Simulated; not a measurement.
# Tb4Sb4Te4, PBE: a self-consistent calculation at fixed positions

Program: an electronic-structure code (development build), plane waves with its own PAW datasets. The cell is a known structure type with other elements put in, then strained and with its atoms displaced. It was generated, and needn't be a real material.

## Input

Lengths are in Å, energies in eV and positions fractional. Keys for the starting density, mixing and convergence are left out.

```yaml
crystal:
  lattice:
    - [7.558672, -0.045745, 0.191778]
    - [-0.024616, 4.116261, 7.4e-05]
    - [0.251193, 0.000181, 10.065886]
  atoms:
    - { symbol: Tb, position: [0.229433, 0.235911, 0.351307] }
    - { symbol: Tb, position: [0.305221, 0.668587, 0.826078] }
    - { symbol: Tb, position: [0.706897, 0.211181, 0.152186] }
    - { symbol: Tb, position: [0.747964, 0.745159, 0.654578] }
    - { symbol: Sb, position: [0.07281, 0.245884, 0.005621] }
    - { symbol: Sb, position: [0.363578, 0.769758, 0.541652] }
    - { symbol: Sb, position: [0.599908, 0.235495, 0.485659] }
    - { symbol: Sb, position: [0.935008, 0.758625, 0.961744] }
    - { symbol: Te, position: [0.10992, 0.206343, 0.62554] }
    - { symbol: Te, position: [0.422635, 0.774733, 0.135656] }
    - { symbol: Te, position: [0.558548, 0.297269, 0.873646] }
    - { symbol: Te, position: [0.945558, 0.730191, 0.340928] }
kpoints:
  mp_grid: { grid: [3, 5, 2], shift: [0.5, 0.5, 0.0] }
magnetization:
  spin_polarized: false
scf:
  occupations: { method: fermi_dirac }
  lower_state_search: "off"
hamiltonian:
  pseudopotentials: { kind: paw }
  xc: pbe
basis:
  ecutwfc: 420
```

## Result

- Free energy: -93617.8382 eV per cell, -7801.4865 eV per atom (its zero depends on the PAW datasets)
- Energy extrapolated to zero smearing: -93616.2353 eV per cell
- Valence electrons: 200
- k-points at the start of the run: 16
- Spin: not polarised

Electrons near each atom are the smooth valence density's integral over a sphere (radii in Å: Tb 1.40, Sb 1.40, Te 1.40). The spheres may overlap, only waves up to 11 Å⁻¹ are summed, and the values aren't ionic charges.

| Atom | Electrons |
|---|---|
| Tb 1 | 17.00 |
| Tb 2 | 17.15 |
| Tb 3 | 16.93 |
| Tb 4 | 16.91 |
| Sb 5 | 13.65 |
| Sb 6 | 13.42 |
| Sb 7 | 13.33 |
| Sb 8 | 13.65 |
| Te 9 | 14.27 |
| Te 10 | 14.23 |
| Te 11 | 14.35 |
| Te 12 | 14.18 |

Long-wave Fourier components of the smooth valence density, as its integral over the cell times exp(-iG·r), in electrons:

| h k l | d, Å | Re | Im |
|---|---|---|---|
| 0 0 1 | 10.056 | -0.35 | 4.29 |
| 1 0 0 | 7.551 | -5.30 | -8.31 |
| 1 0 1 | 6.190 | 7.30 | 0.98 |
| 1 0 -1 | 5.898 | 0.21 | 11.9 |
| 0 0 2 | 5.028 | 13.5 | -1.62 |
| 1 0 2 | 4.286 | 26.8 | 7.51 |
| 0 1 0 | 4.116 | 0.63 | -0.65 |
| 1 0 -2 | 4.091 | -17.7 | -8.50 |
| 0 1 1 | 3.810 | -22.4 | -10.3 |
| 0 1 -1 | 3.809 | 11.2 | 9.60 |
| 2 0 0 | 3.776 | -7.87 | -4.61 |
| 1 -1 0 | 3.632 | 2.72 | 1.37 |
| 1 1 0 | 3.596 | 3.66 | 4.82 |
| 2 0 1 | 3.595 | 23.0 | 1.71 |

This state isn't known to be the ground state.
